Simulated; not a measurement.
# Sr2Fe2Mn4, PBEsol +U: a self-consistent calculation at fixed positions

Program: an electronic-structure code (development build), plane waves with its own PAW datasets. The cell is disordered. It was generated, and needn't be a real material.

## Input

Lengths are in Å, energies in eV and positions fractional. Keys for the starting density, mixing and convergence are left out.

```yaml
crystal:
  lattice:
    - [4.964585, 0.77722, 0.190148]
    - [0.58774, 4.907135, -0.387603]
    - [0.227566, 0.278383, 5.506437]
  atoms:
    - { symbol: Sr, position: [0.26056, 0.60458, 0.546161] }
    - { symbol: Sr, position: [0.665319, 0.013996, 0.564823] }
    - { symbol: Fe, position: [0.941879, 0.324686, 0.792947] }
    - { symbol: Fe, position: [0.609124, 0.681485, 0.021245] }
    - { symbol: Mn, position: [0.851765, 0.438435, 0.336906] }
    - { symbol: Mn, position: [0.249075, 0.03618, 0.244909] }
    - { symbol: Mn, position: [0.234024, 0.47281, 0.053306] }
    - { symbol: Mn, position: [0.674536, 0.134594, 0.084202] }
kpoints:
  mp_grid: { grid: [4, 4, 4], shift: [0.5, 0.5, 0.0] }
magnetization:
  spin_polarized: false
scf:
  occupations: { method: fermi_dirac }
  lower_state_search: "off"
hamiltonian:
  pseudopotentials: { kind: paw }
  xc: pbesol
  hubbard:
    projectors: all-electron-ortho-atomic
    sites:
      - { species: Fe, l: d, u_eff: 5.66 }
      - { species: Mn, l: d, u_eff: 4.78 }
basis:
  ecutwfc: 420
```

## Result

- Free energy: -31318.7392 eV per cell, -3914.8424 eV per atom (its zero depends on the PAW datasets)
- Energy extrapolated to zero smearing: -31318.6612 eV per cell
- Valence electrons: 112
- k-points at the start of the run: 32
- Spin: not polarised

Electrons near each atom are the smooth valence density's integral over a sphere (radii in Å: Sr 1.40, Fe 1.40, Mn 1.40). The spheres may overlap, only waves up to 11 Å⁻¹ are summed, and the values aren't ionic charges.

| Atom | Electrons |
|---|---|
| Sr 1 | 8.39 |
| Sr 2 | 8.37 |
| Fe 3 | 15.83 |
| Fe 4 | 16.00 |
| Mn 5 | 14.76 |
| Mn 6 | 14.67 |
| Mn 7 | 14.74 |
| Mn 8 | 14.79 |

Eigenvalues of the Hubbard occupation matrices (for one spin):

- Fe 3 3d: 0.12 0.78 0.88 0.90 0.93
- Fe 4 3d: 0.18 0.72 0.86 0.89 0.90
- Mn 5 3d: 0.14 0.21 0.87 0.89 0.92
- Mn 6 3d: 0.13 0.21 0.84 0.90 0.93
- Mn 7 3d: 0.17 0.22 0.83 0.85 0.91
- Mn 8 3d: 0.17 0.21 0.84 0.87 0.91

Long-wave Fourier components of the smooth valence density, as its integral over the cell times exp(-iG·r), in electrons:

| h k l | d, Å | Re | Im |
|---|---|---|---|
| 0 0 1 | 5.491 | 21.3 | -18.6 |
| 1 0 0 | 4.824 | 1.26 | 8.96 |
| 0 1 0 | 4.772 | -14.2 | -15.6 |
| 1 1 0 | 3.971 | -7.82 | -16.2 |
| 1 0 1 | 3.810 | -16.8 | 10.9 |
| 0 1 -1 | 3.691 | -6.14 | 4.49 |
| 0 1 1 | 3.519 | -5.43 | -7.56 |
| 1 0 -1 | 3.463 | -4.67 | -4.84 |
| 1 1 1 | 3.279 | -6.58 | 4.36 |
| 1 1 -1 | 3.160 | 1.44 | -1.51 |
| 1 -1 0 | 3.010 | -19.4 | 17.9 |
| 1 -1 1 | 2.746 | -9.32 | 12.7 |
| 0 0 2 | 2.746 | 5.32 | -9.00 |
| 1 -1 -1 | 2.545 | 25.2 | 14.7 |

A later search on this cell and these settings reached a state 8.6 meV per atom lower, so the state above isn't the ground state.
